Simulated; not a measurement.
# O6Na2Ag2, r2SCAN: a self-consistent calculation at fixed positions

Program: an electronic-structure code (development build), plane waves with its own PAW datasets. The cell is a known structure type with other elements put in, then strained and with its atoms displaced. It was generated, and needn't be a real material.

## Input

Lengths are in Å, energies in eV and positions fractional. Keys for the starting density, mixing and convergence are left out.

```yaml
crystal:
  lattice:
    - [2.622353, 4.533554, 0.002632]
    - [-2.610383, 4.526643, -0.000302]
    - [-2.611555, 1.507867, 5.010938]
  atoms:
    - { symbol: O, position: [0.40482, 0.763382, 0.280435] }
    - { symbol: O, position: [0.824424, 0.13768, 0.31256] }
    - { symbol: O, position: [0.058651, 0.485824, 0.304442] }
    - { symbol: O, position: [0.551232, 0.259928, 0.707707] }
    - { symbol: O, position: [0.210254, 0.854842, 0.716263] }
    - { symbol: O, position: [0.970043, 0.474818, 0.700963] }
    - { symbol: Na, position: [0.355985, 0.268922, 0.102322] }
    - { symbol: Na, position: [0.626003, 0.729028, 0.91811] }
    - { symbol: Ag, position: [0.178756, 0.645297, 0.493815] }
    - { symbol: Ag, position: [0.833275, 0.34873, 0.522087] }
kpoints:
  mp_grid: { grid: [4, 5, 4], shift: [0.5, 0.5, 0.5] }
magnetization:
  spin_polarized: false
scf:
  occupations: { method: fermi_dirac, width: 0.026 }
  lower_state_search: "off"
hamiltonian:
  pseudopotentials: { kind: paw }
  xc: r2scan
basis:
  ecutwfc: 500
```

## Result

- Free energy: -21581.8791 eV per cell, -2158.1879 eV per atom (its zero depends on the PAW datasets)
- Energy extrapolated to zero smearing: -21581.8791 eV per cell
- Valence electrons: 92
- k-points at the start of the run: 40
- Spin: not polarised

Electrons near each atom are the smooth valence density's integral over a sphere (radii in Å: O 0.95, Na 1.40, Ag 1.40). The spheres may overlap, only waves up to 11 Å⁻¹ are summed, and the values aren't ionic charges.

| Atom | Electrons |
|---|---|
| O 1 | 5.68 |
| O 2 | 5.61 |
| O 3 | 5.70 |
| O 4 | 5.74 |
| O 5 | 5.55 |
| O 6 | 5.83 |
| Na 7 | 8.49 |
| Na 8 | 8.49 |
| Ag 9 | 19.61 |
| Ag 10 | 19.37 |

Long-wave Fourier components of the smooth valence density, as its integral over the cell times exp(-iG·r), in electrons:

| h k l | d, Å | Re | Im |
|---|---|---|---|
| 0 0 1 | 5.012 | -27.7 | 0.98 |
| 1 0 0 | 4.345 | 8.44 | -3.69 |
| 1 1 0 | 4.337 | 7.50 | -1.78 |
| 0 1 1 | 4.333 | 14.3 | 0.62 |
| 1 0 -1 | 3.882 | -17.2 | 0.45 |
| 1 1 1 | 3.881 | -15.6 | -0.29 |
| 0 1 0 | 3.879 | -22.4 | -1.47 |
| 1 0 1 | 2.896 | -25.8 | 0.04 |
| 1 1 -1 | 2.892 | -22.9 | -1.77 |
| 0 1 2 | 2.891 | -27.8 | 3.69 |
| 2 1 0 | 2.619 | 21.9 | -0.70 |
| 1 -1 -1 | 2.616 | 23.1 | 0.36 |
| 1 2 1 | 2.613 | 24.4 | -0.71 |
| 1 1 2 | 2.506 | 8.14 | 0.96 |

This state isn't known to be the ground state.
